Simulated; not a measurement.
# S8Zr8, PBE: a self-consistent calculation at fixed positions

Program: an electronic-structure code (development build), plane waves with its own PAW datasets. The cell is disordered. It was generated, and needn't be a real material.

## Input

Lengths are in Å, energies in eV and positions fractional. Keys for the starting density, mixing and convergence are left out.

```yaml
crystal:
  lattice:
    - [7.337659, 0.146054, -0.142554]
    - [-0.657809, 7.466114, 1.555564]
    - [0.531158, -0.080836, 6.847062]
  atoms:
    - { symbol: S, position: [0.667218, 0.307493, 0.528564] }
    - { symbol: S, position: [0.845003, 0.348401, 0.040055] }
    - { symbol: S, position: [0.534281, 0.279936, 0.156867] }
    - { symbol: S, position: [0.63538, 0.621324, 0.930887] }
    - { symbol: S, position: [0.858945, 0.870341, 0.530328] }
    - { symbol: S, position: [0.290547, 0.691512, 0.642646] }
    - { symbol: S, position: [0.768644, 0.840087, 0.209312] }
    - { symbol: S, position: [0.076221, 0.519918, 0.163505] }
    - { symbol: Zr, position: [0.217774, 0.960588, 0.832416] }
    - { symbol: Zr, position: [0.476905, 0.577946, 0.326123] }
    - { symbol: Zr, position: [0.151256, 0.839934, 0.287702] }
    - { symbol: Zr, position: [0.944593, 0.519913, 0.646781] }
    - { symbol: Zr, position: [0.520311, 0.983846, 0.459083] }
    - { symbol: Zr, position: [0.380257, 0.362074, 0.79615] }
    - { symbol: Zr, position: [0.788313, 0.054825, 0.832892] }
    - { symbol: Zr, position: [0.110606, 0.211632, 0.437798] }
kpoints:
  mp_grid: { grid: [3, 3, 3], shift: [0.0, 0.5, 0.5] }
magnetization:
  spin_polarized: false
scf:
  occupations: { method: fermi_dirac }
  lower_state_search: "off"
hamiltonian:
  pseudopotentials: { kind: paw }
  xc: pbe
basis:
  ecutwfc: 420
```

## Result

- Free energy: -40693.7946 eV per cell, -2543.3622 eV per atom (its zero depends on the PAW datasets)
- Energy extrapolated to zero smearing: -40693.5583 eV per cell
- Valence electrons: 144
- k-points at the start of the run: 14
- Spin: not polarised

Electrons near each atom are the smooth valence density's integral over a sphere (radii in Å: S 1.32, Zr 1.40). The spheres may overlap, only waves up to 11 Å⁻¹ are summed, and the values aren't ionic charges.

| Atom | Electrons |
|---|---|
| S 1 | 5.34 |
| S 2 | 5.27 |
| S 3 | 5.30 |
| S 4 | 5.16 |
| S 5 | 5.39 |
| S 6 | 5.42 |
| S 7 | 5.31 |
| S 8 | 5.23 |
| Zr 9 | 9.90 |
| Zr 10 | 9.82 |
| Zr 11 | 9.97 |
| Zr 12 | 9.80 |
| Zr 13 | 9.89 |
| Zr 14 | 9.81 |
| Zr 15 | 9.78 |
| Zr 16 | 9.81 |

Long-wave Fourier components of the smooth valence density, as its integral over the cell times exp(-iG·r), in electrons:

| h k l | d, Å | Re | Im |
|---|---|---|---|
| 0 1 0 | 7.498 | 1.85 | 0.09 |
| 1 0 0 | 7.303 | -0.84 | -3.43 |
| 0 0 1 | 6.733 | -16.3 | 3.31 |
| 0 1 1 | 5.560 | 5.93 | -1.11 |
| 1 -1 0 | 5.462 | -0.30 | -2.97 |
| 1 0 1 | 5.138 | -2.06 | 9.39 |
| 1 1 0 | 5.028 | 8.28 | 2.23 |
| 1 0 -1 | 4.781 | 1.45 | 2.30 |
| 0 1 -1 | 4.596 | -13.0 | -4.78 |
| 1 -1 -1 | 4.428 | 3.46 | -2.97 |
| 1 1 1 | 4.420 | 4.76 | -0.67 |
| 1 -1 1 | 4.077 | 5.92 | -6.41 |
| 0 2 0 | 3.749 | 11.7 | 9.65 |
| 1 1 -1 | 3.725 | 10.5 | 5.41 |

This state isn't known to be the ground state.
